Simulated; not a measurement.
# CsHgN3O6, a composed functional: a self-consistent calculation at fixed positions

Program: an electronic-structure code (development build), plane waves with its own PAW datasets. The cell is strained, with displaced atoms. It was generated, and needn't be a real material.

## Input

Lengths are in Å, energies in eV and positions fractional. Keys for the starting density, mixing and convergence are left out.

```yaml
crystal:
  lattice:
    - [5.434826, -0.000294, 0.071874]
    - [-0.000294, 5.485601, -0.050459]
    - [0.071874, -0.050459, 5.416074]
  atoms:
    - { symbol: Cs, position: [0.99275, 0.993685, 0.996862] }
    - { symbol: Hg, position: [0.503195, 0.500107, 0.503493] }
    - { symbol: "N", position: [0.98811, 0.500072, 0.490826] }
    - { symbol: "N", position: [0.495573, 0.985525, 0.487378] }
    - { symbol: "N", position: [0.507672, 0.49488, 0.000723] }
    - { symbol: O, position: [0.99896, 0.248544, 0.492187] }
    - { symbol: O, position: [0.997839, 0.772594, 0.496174] }
    - { symbol: O, position: [0.512133, 0.002747, 0.250526] }
    - { symbol: O, position: [0.503927, 0.0018, 0.745111] }
    - { symbol: O, position: [0.249346, 0.498312, 0.000967] }
    - { symbol: O, position: [0.76273, 0.498808, 0.998381] }
kpoints:
  mp_grid: { grid: [4, 4, 4], shift: [0.0, 0.5, 0.0] }
magnetization:
  spin_polarized: false
scf:
  occupations: { method: fermi_dirac }
  lower_state_search: "off"
hamiltonian:
  pseudopotentials: { kind: paw }
  xc:
    exchange: { pbe: { weight: 1.0, kappa: 1.089, mu: 0.1295 } }
    correlation: pbesol
basis:
  ecutwfc: 420
```

## Result

- Free energy: -23761.3541 eV per cell, -2160.1231 eV per atom (its zero depends on the PAW datasets)
- Energy extrapolated to zero smearing: -23761.1179 eV per cell
- Valence electrons: 80
- k-points at the start of the run: 32
- Spin: not polarised

Electrons near each atom are the smooth valence density's integral over a sphere (radii in Å: Cs 1.40, Hg 1.40, N 1.02, O 0.95). The spheres may overlap, only waves up to 11 Å⁻¹ are summed, and the values aren't ionic charges.

| Atom | Electrons |
|---|---|
| Cs 1 | 6.72 |
| Hg 2 | 18.50 |
| N 3 | 4.94 |
| N 4 | 5.35 |
| N 5 | 5.09 |
| O 6 | 5.59 |
| O 7 | 5.44 |
| O 8 | 5.74 |
| O 9 | 5.55 |
| O 10 | 5.54 |
| O 11 | 5.57 |

Long-wave Fourier components of the smooth valence density, as its integral over the cell times exp(-iG·r), in electrons:

| h k l | d, Å | Re | Im |
|---|---|---|---|
| 0 1 0 | 5.485 | -14.4 | 0.25 |
| 1 0 0 | 5.433 | -14.5 | 1.65 |
| 0 0 1 | 5.414 | -15.3 | -0.45 |
| 0 1 -1 | 3.889 | 5.22 | -0.14 |
| 1 0 1 | 3.887 | 6.65 | -0.73 |
| 1 1 0 | 3.861 | 6.29 | -0.12 |
| 1 -1 0 | 3.860 | 6.32 | -0.26 |
| 0 1 1 | 3.818 | 4.84 | -0.71 |
| 1 0 -1 | 3.785 | 6.09 | 0.35 |
| 1 -1 1 | 3.191 | -0.68 | 0.80 |
| 1 1 1 | 3.152 | -0.94 | 2.00 |
| 1 1 -1 | 3.135 | -1.29 | 0.56 |
| 1 -1 -1 | 3.096 | -1.56 | -0.68 |
| 0 2 0 | 2.742 | 30.4 | 1.91 |

This state isn't known to be the ground state.
